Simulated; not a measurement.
# NdRh2Ge2, r2SCAN: a self-consistent calculation at fixed positions

Program: an electronic-structure code (development build), plane waves with its own PAW datasets. The cell is strained, with displaced atoms. It was generated, and needn't be a real material.

## Input

Lengths are in Å, energies in eV and positions fractional. Keys for the starting density, mixing and convergence are left out.

```yaml
crystal:
  lattice:
    - [0.017454, 4.27963, 0.059107]
    - [4.195936, 0.017454, 0.061678]
    - [2.029743, 2.074797, -5.301653]
  atoms:
    - { symbol: Nd, position: [0.0264, 0.022436, 0.02611] }
    - { symbol: Rh, position: [0.71899, 0.225902, 0.51731] }
    - { symbol: Rh, position: [0.287485, 0.770926, 0.485113] }
    - { symbol: Ge, position: [0.388286, 0.331734, 0.250927] }
    - { symbol: Ge, position: [0.63034, 0.588731, 0.729384] }
kpoints:
  mp_grid: { grid: [5, 5, 4], shift: [0.0, 0.0, 0.0] }
magnetization:
  spin_polarized: false
scf:
  occupations: { method: tetrahedron }
  lower_state_search: standard
hamiltonian:
  pseudopotentials: { kind: paw }
  xc: r2scan
basis:
  ecutwfc: 500
```

## Result

- Free energy: -28782.1922 eV per cell, -5756.4384 eV per atom (its zero depends on the PAW datasets)
- Valence electrons: 76
- k-points at the start of the run: 51
- Spin: not polarised

Electrons near each atom are the smooth valence density's integral over a sphere (radii in Å: Nd 1.40, Rh 1.40, Ge 1.40). The spheres may overlap, only waves up to 11 Å⁻¹ are summed, and the values aren't ionic charges.

| Atom | Electrons |
|---|---|
| Nd 1 | 11.49 |
| Rh 2 | 16.46 |
| Rh 3 | 16.42 |
| Ge 4 | 13.36 |
| Ge 5 | 13.39 |

Long-wave Fourier components of the smooth valence density, as its integral over the cell times exp(-iG·r), in electrons:

| h k l | d, Å | Re | Im |
|---|---|---|---|
| 0 0 1 | 5.359 | -20.2 | -1.63 |
| 1 0 0 | 4.011 | -13.1 | -0.43 |
| 0 1 0 | 3.945 | -2.58 | -5.03 |
| 1 0 1 | 3.937 | -3.02 | -2.95 |
| 0 1 1 | 3.868 | -7.00 | -7.14 |
| 1 1 1 | 3.007 | 3.64 | 2.28 |
| 1 -1 0 | 2.984 | 3.47 | -5.39 |
| 1 0 -1 | 2.780 | 25.7 | -1.75 |
| 0 1 -1 | 2.759 | 14.9 | 2.66 |
| 1 0 2 | 2.706 | 19.4 | -1.73 |
| 0 1 2 | 2.682 | 16.9 | 2.61 |
| 0 0 2 | 2.679 | 6.21 | -4.32 |
| 1 1 0 | 2.668 | 23.3 | -1.90 |
| 1 -1 1 | 2.608 | 22.1 | -1.18 |

This state isn't known to be the ground state.
